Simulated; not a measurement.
# NiAgO2, PBE: a self-consistent calculation at fixed positions

Program: an electronic-structure code (development build), plane waves with its own PAW datasets. The cell is strained, with displaced atoms. It was generated, and needn't be a real material.

## Input

Lengths are in Å, energies in eV and positions fractional. Keys for the starting density, mixing and convergence are left out.

```yaml
crystal:
  lattice:
    - [2.958446, -0.067142, -0.000376]
    - [-1.537369, 2.636484, -0.103114]
    - [0.037981, -1.983796, 6.267969]
  atoms:
    - { symbol: Ni, position: [0.514118, 0.997582, 0.497634], spin: 2, spin_axis: [1.0, 0.0, 0.0] }
    - { symbol: Ag, position: [0.998118, 0.009416, 0.000597] }
    - { symbol: O, position: [0.120203, 0.227196, 0.346105] }
    - { symbol: O, position: [0.877659, 0.769593, 0.657573] }
kpoints:
  mp_grid: { grid: [7, 7, 3], shift: [0.5, 0.5, 0.5] }
magnetization:
  noncollinear: true
  spin_orbit: false
  spin_spiral: { q: [0.0, 0.0, 0.5] }
scf:
  occupations: { method: fermi_dirac, width: 0.0692 }
hamiltonian:
  pseudopotentials: { kind: paw }
  xc: pbe
basis:
  ecutwfc: 420
```

## Result

- Free energy: -14562.4462 eV per cell, -3640.6115 eV per atom (its zero depends on the PAW datasets)
- Energy extrapolated to zero smearing: -14562.4316 eV per cell
- Valence electrons: 49
- k-points at the start of the run: 74
- Spin: spinor wavefunctions

Electrons near each atom are the smooth valence density's integral over a sphere (radii in Å: Ni 1.38, Ag 1.40, O 0.95). The spheres may overlap, only waves up to 11 Å⁻¹ are summed, and the values aren't ionic charges. The spin moments are the program's own, under a smooth weight round each atom that overlaps its neighbours', so an atom can show some of a neighbour's spin and they needn't add up to the total. Each is in the spiral's frame at its atom.

| Atom | Electrons | Spin moment (x, y, z), μB |
|---|---|---|
| Ni 1 | 18.25 | 0.72, 0.00, 0.00 |
| Ag 2 | 18.05 | 0.00, 0.00, 0.00 |
| O 3 | 5.62 | 0.13, 0.07, 0.00 |
| O 4 | 5.61 | 0.12, -0.07, 0.00 |

Long-wave Fourier components of the smooth valence density, as its integral over the cell times exp(-iG·r), in electrons:

| h k l | d, Å | Re | Im |
|---|---|---|---|
| 0 0 1 | 6.184 | -5.80 | -0.23 |
| 0 0 2 | 3.092 | 23.1 | 0.38 |
| 0 1 -1 | 2.598 | 4.61 | -0.49 |
| 1 -1 0 | 2.581 | 4.88 | 2.06 |
| 1 -1 1 | 2.546 | 23.9 | -0.37 |
| 1 0 0 | 2.484 | 4.12 | 1.24 |
| 1 0 -1 | 2.458 | 23.9 | -1.05 |
| 0 1 0 | 2.449 | 23.7 | -0.43 |
| 0 1 -2 | 2.345 | 14.9 | -0.93 |
| 1 -1 -1 | 2.245 | 14.4 | -0.69 |
| 1 -1 2 | 2.179 | -7.55 | 1.57 |
| 1 0 1 | 2.177 | 14.0 | -0.72 |
| 1 0 -2 | 2.126 | -7.66 | 1.30 |
| 0 0 3 | 2.062 | 4.24 | -0.79 |

This state isn't known to be the ground state.
